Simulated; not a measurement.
# Cl6Rb2Se, PBE: a self-consistent calculation at fixed positions

Program: an electronic-structure code (development build), plane waves with its own PAW datasets. The cell is a crystal's, with a point defect. It was generated, and needn't be a real material. It carries a charge of +2 e.

## Input

Lengths are in Å, energies in eV and positions fractional. Keys for the starting density, mixing and convergence are left out.

```yaml
crystal:
  lattice:
    - [0.050094, 5.1487, 4.737336]
    - [5.043307, 0.024228, 4.763202]
    - [5.095607, 5.226866, -0.028072]
  atoms:
    - { symbol: Cl, position: [0.977511, 0.017679, 0.028694] }
    - { symbol: Rb, position: [0.250336, 0.232619, 0.269862] }
    - { symbol: Rb, position: [0.724321, 0.741309, 0.795618] }
    - { symbol: Cl, position: [0.763472, 0.241358, 0.252398] }
    - { symbol: Cl, position: [0.228513, 0.746007, 0.234134] }
    - { symbol: Se, position: [0.258014, 0.777172, 0.738939] }
    - { symbol: Cl, position: [0.774479, 0.224412, 0.752594] }
    - { symbol: Cl, position: [0.255288, 0.227114, 0.783003] }
    - { symbol: Cl, position: [0.803579, 0.728087, 0.264819] }
kpoints:
  mp_grid: { grid: [3, 3, 3], shift: [0.0, 0.0, 0.0] }
magnetization:
  spin_polarized: false
scf:
  occupations: { method: fermi_dirac }
hamiltonian:
  pseudopotentials: { kind: paw }
  xc: pbe
total_charge: 2
basis:
  ecutwfc: 420
```

## Result

- Free energy: -18490.2290 eV per cell, -2054.4699 eV per atom (its zero depends on the PAW datasets)
- Energy extrapolated to zero smearing: -18490.1173 eV per cell
- Valence electrons: 74
- k-points at the start of the run: 14
- Spin: not polarised

Electrons near each atom are the smooth valence density's integral over a sphere (radii in Å: Cl 1.28, Rb 1.40, Se 1.40). The spheres may overlap, only waves up to 11 Å⁻¹ are summed, and the values aren't ionic charges.

| Atom | Electrons |
|---|---|
| Cl 1 | 6.02 |
| Rb 2 | 7.43 |
| Rb 3 | 7.42 |
| Cl 4 | 6.04 |
| Cl 5 | 5.98 |
| Se 6 | 14.38 |
| Cl 7 | 5.95 |
| Cl 8 | 5.98 |
| Cl 9 | 6.02 |

Long-wave Fourier components of the smooth valence density, as the integral over the cell of the density times exp(-iG·r), in electrons:

| h k l | d, Å | Re | Im |
|---|---|---|---|
| 0 0 1 | 5.816 | 6.84 | 6.95 |
| 1 1 1 | 5.771 | 9.60 | 7.24 |
| 0 1 0 | 5.740 | 9.39 | 7.54 |
| 1 0 0 | 5.700 | 7.46 | -7.90 |
| 1 0 1 | 5.175 | 10.6 | -2.74 |
| 0 1 1 | 5.044 | -5.28 | 2.67 |
| 1 1 0 | 4.764 | 10.7 | -3.63 |
| 1 1 2 | 3.648 | -2.83 | -6.85 |
| 1 -1 0 | 3.576 | -2.47 | -1.68 |
| 0 1 -1 | 3.524 | 12.7 | -2.21 |
| 2 1 1 | 3.486 | 13.9 | -0.52 |
| 1 0 -1 | 3.464 | -2.70 | 5.44 |
| 1 2 1 | 3.463 | -1.95 | 5.26 |
| 1 0 2 | 3.115 | -0.84 | 6.77 |

This state isn't known to be the ground state.
